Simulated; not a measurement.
# NiI2Cs2Cl4, r2SCAN: a self-consistent calculation at fixed positions

Program: an electronic-structure code (development build), plane waves with its own PAW datasets. The cell is a known structure type with other elements put in, then strained and with its atoms displaced. It was generated, and needn't be a real material.

## Input

Lengths are in Å, energies in eV and positions fractional. Keys for the starting density, mixing and convergence are left out.

```yaml
crystal:
  lattice:
    - [-4.091082, 4.111767, 4.402004]
    - [4.101759, -4.110035, 4.410363]
    - [4.056421, 4.075373, -4.400385]
  atoms:
    - { symbol: Ni, position: [0.002912, 0.967454, 0.012414] }
    - { symbol: I, position: [0.32099, 0.314257, 0.986039] }
    - { symbol: I, position: [0.699955, 0.724922, 0.058532] }
    - { symbol: Cs, position: [0.709174, 0.18916, 0.45679] }
    - { symbol: Cs, position: [0.259625, 0.75103, 0.504825] }
    - { symbol: Cl, position: [0.212823, 0.204013, 0.430016] }
    - { symbol: Cl, position: [0.217555, 0.815136, 0.029898] }
    - { symbol: Cl, position: [0.768934, 0.761411, 0.565573] }
    - { symbol: Cl, position: [0.803979, 0.18076, 0.008479] }
kpoints:
  mp_grid: { grid: [3, 3, 3], shift: [0.5, 0.5, 0.0] }
magnetization:
  spin_polarized: false
scf:
  occupations: { method: fermi_dirac }
  lower_state_search: "off"
hamiltonian:
  pseudopotentials: { kind: paw }
  xc: r2scan
basis:
  ecutwfc: 500
```

## Result

- Free energy: -36617.8765 eV per cell, -4068.6529 eV per atom (its zero depends on the PAW datasets)
- Energy extrapolated to zero smearing: -36617.8323 eV per cell
- Valence electrons: 98
- k-points at the start of the run: 14
- Spin: not polarised

Electrons near each atom are the smooth valence density's integral over a sphere (radii in Å: Ni 1.38, I 1.40, Cs 1.40, Cl 1.28). The spheres may overlap, only waves up to 11 Å⁻¹ are summed, and the values aren't ionic charges.

| Atom | Electrons |
|---|---|
| Ni 1 | 17.42 |
| I 2 | 14.99 |
| I 3 | 15.02 |
| Cs 4 | 6.70 |
| Cs 5 | 6.68 |
| Cl 6 | 6.15 |
| Cl 7 | 6.27 |
| Cl 8 | 6.14 |
| Cl 9 | 6.17 |

Long-wave Fourier components of the smooth valence density, as its integral over the cell times exp(-iG·r), in electrons:

| h k l | d, Å | Re | Im |
|---|---|---|---|
| 1 0 0 | 5.999 | 8.84 | 0.15 |
| 0 1 -1 | 5.997 | 7.99 | 5.08 |
| 0 1 0 | 5.994 | 17.6 | 5.06 |
| 1 0 -1 | 5.979 | 6.77 | 0.06 |
| 1 -1 0 | 5.803 | 34.8 | -0.70 |
| 0 0 1 | 5.754 | 32.6 | -8.26 |
| 1 1 -1 | 4.406 | 8.66 | 5.44 |
| 1 -1 1 | 4.093 | 31.8 | -4.30 |
| 1 -1 -1 | 4.079 | 31.3 | 0.78 |
| 0 2 -1 | 3.512 | 6.29 | 11.2 |
| 2 0 -1 | 3.507 | 10.9 | 2.03 |
| 1 1 0 | 3.502 | 3.90 | 6.40 |
| 1 1 -2 | 3.495 | 12.2 | 4.83 |
| 1 -2 1 | 3.390 | -0.87 | -6.09 |

This state isn't known to be the ground state.
